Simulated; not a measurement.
# W4Zr2, r2SCAN: a self-consistent calculation at fixed positions

Program: an electronic-structure code (development build), plane waves with its own PAW datasets. The cell matches entry 1539740 of the Crystallography Open Database, at 1.050 times its volume per atom.

## Input

Lengths are in Å, energies in eV and positions fractional. Keys for the starting density, mixing and convergence are left out.

```yaml
crystal:
  lattice:
    - [0.0, 3.869869, 3.869869]
    - [3.869869, 0.0, 3.869869]
    - [3.869869, 3.869869, 0.0]
  atoms:
    - { symbol: W, position: [0.625, 0.625, 0.625] }
    - { symbol: W, position: [0.125, 0.625, 0.625] }
    - { symbol: W, position: [0.625, 0.625, 0.125] }
    - { symbol: W, position: [0.625, 0.125, 0.625] }
    - { symbol: Zr, position: [0.0, 0.0, 0.0] }
    - { symbol: Zr, position: [0.25, 0.25, 0.25] }
kpoints:
  mp_grid: { grid: [4, 4, 4], shift: [0.0, 0.0, 0.0] }
magnetization:
  spin_polarized: false
scf:
  occupations: { method: fermi_dirac }
  lower_state_search: "off"
hamiltonian:
  pseudopotentials: { kind: paw }
  xc: r2scan
basis:
  ecutwfc: 500
```

## Result

- Free energy: -49980.0527 eV per cell, -8330.0088 eV per atom (its zero depends on the PAW datasets)
- Energy extrapolated to zero smearing: -49980.0287 eV per cell
- Valence electrons: 80
- k-points at the start of the run: 8
- Spin: not polarised

Electrons near each atom are the smooth valence density's integral over a sphere (radii in Å: W 1.40, Zr 1.40). The spheres may overlap, only waves up to 11 Å⁻¹ are summed, and the values aren't ionic charges.

| Atom | Electrons |
|---|---|
| W 1 | 12.53 |
| W 2 | 12.53 |
| W 3 | 12.53 |
| W 4 | 12.53 |
| Zr 5 | 9.88 |
| Zr 6 | 9.88 |

Long-wave Fourier components of the smooth valence density, as its integral over the cell times exp(-iG·r), in electrons:

| h k l | d, Å | Re | Im |
|---|---|---|---|
| 0 0 1 | 4.468 | -6.12 | 6.12 |
| 0 1 0 | 4.468 | -6.12 | 6.12 |
| 1 0 0 | 4.468 | -6.12 | 6.12 |
| 1 1 1 | 4.468 | -6.12 | -6.12 |
| 0 1 -1 | 2.736 | 10.4 | 0.00 |
| 1 0 -1 | 2.736 | 10.4 | 0.00 |
| 1 1 2 | 2.736 | 10.4 | 0.00 |
| 1 2 1 | 2.736 | 10.4 | 0.00 |
| 1 -1 0 | 2.736 | 10.4 | 0.00 |
| 2 1 1 | 2.736 | 10.4 | 0.00 |
| 0 1 2 | 2.334 | 11.3 | 11.3 |
| 0 2 1 | 2.334 | 11.3 | 11.3 |
| 1 0 2 | 2.334 | 11.3 | 11.3 |
| 1 1 -1 | 2.334 | 11.3 | -11.3 |

This state isn't known to be the ground state.
